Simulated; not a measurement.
# CsP3Zn4, PBEsol: a self-consistent calculation at fixed positions

Program: an electronic-structure code (development build), plane waves with its own PAW datasets. The cell is strained, with displaced atoms. It was generated, and needn't be a real material.

## Input

Lengths are in Å, energies in eV and positions fractional. Keys for the starting density, mixing and convergence are left out.

```yaml
crystal:
  lattice:
    - [4.142095, 0.009934, 0.033968]
    - [0.009934, 4.114755, 0.000461]
    - [0.085913, 0.001167, 10.267967]
  atoms:
    - { symbol: Cs, position: [0.005385, 0.99909, 0.500043] }
    - { symbol: P, position: [0.506185, 0.488811, 0.277958] }
    - { symbol: P, position: [0.498569, 0.491617, 0.724212] }
    - { symbol: P, position: [0.991304, 0.983241, 0.006473] }
    - { symbol: Zn, position: [0.013037, 0.511103, 0.157645] }
    - { symbol: Zn, position: [0.497429, 0.998435, 0.151864] }
    - { symbol: Zn, position: [0.992283, 0.487044, 0.85095] }
    - { symbol: Zn, position: [0.514021, 0.986574, 0.844144] }
kpoints:
  mp_grid: { grid: [4, 5, 2], shift: [0.5, 0.0, 0.5] }
magnetization:
  spin_polarized: false
scf:
  occupations: { method: fermi_dirac }
  lower_state_search: "off"
hamiltonian:
  pseudopotentials: { kind: paw }
  xc: pbesol
basis:
  ecutwfc: 420
```

## Result

- Free energy: -20931.9468 eV per cell, -2616.4933 eV per atom (its zero depends on the PAW datasets)
- Energy extrapolated to zero smearing: -20931.9425 eV per cell
- Valence electrons: 72
- k-points at the start of the run: 20
- Spin: not polarised

Electrons near each atom are the smooth valence density's integral over a sphere (radii in Å: Cs 1.40, P 1.39, Zn 1.40). The spheres may overlap, only waves up to 11 Å⁻¹ are summed, and the values aren't ionic charges.

| Atom | Electrons |
|---|---|
| Cs 1 | 6.67 |
| P 2 | 4.53 |
| P 3 | 4.51 |
| P 4 | 4.64 |
| Zn 5 | 11.35 |
| Zn 6 | 11.34 |
| Zn 7 | 11.29 |
| Zn 8 | 11.31 |

Long-wave Fourier components of the smooth valence density, as its integral over the cell times exp(-iG·r), in electrons:

| h k l | d, Å | Re | Im |
|---|---|---|---|
| 0 0 1 | 10.267 | 21.3 | -0.38 |
| 0 0 2 | 5.133 | -12.0 | 0.01 |
| 1 0 0 | 4.142 | 1.70 | 0.47 |
| 0 1 0 | 4.115 | 1.70 | 0.77 |
| 1 0 1 | 3.863 | -2.43 | 0.04 |
| 0 1 1 | 3.820 | -0.26 | 1.01 |
| 0 1 -1 | 3.819 | -1.35 | 0.45 |
| 1 0 -1 | 3.819 | 0.98 | 0.99 |
| 0 0 3 | 3.422 | -34.0 | 0.42 |
| 1 0 2 | 3.250 | 7.74 | 0.17 |
| 0 1 2 | 3.211 | 9.86 | -0.59 |
| 0 1 -2 | 3.210 | 8.53 | 0.88 |
| 1 0 -2 | 3.198 | 11.3 | -0.45 |
| 1 1 0 | 2.926 | -25.0 | 0.37 |

This state isn't known to be the ground state.
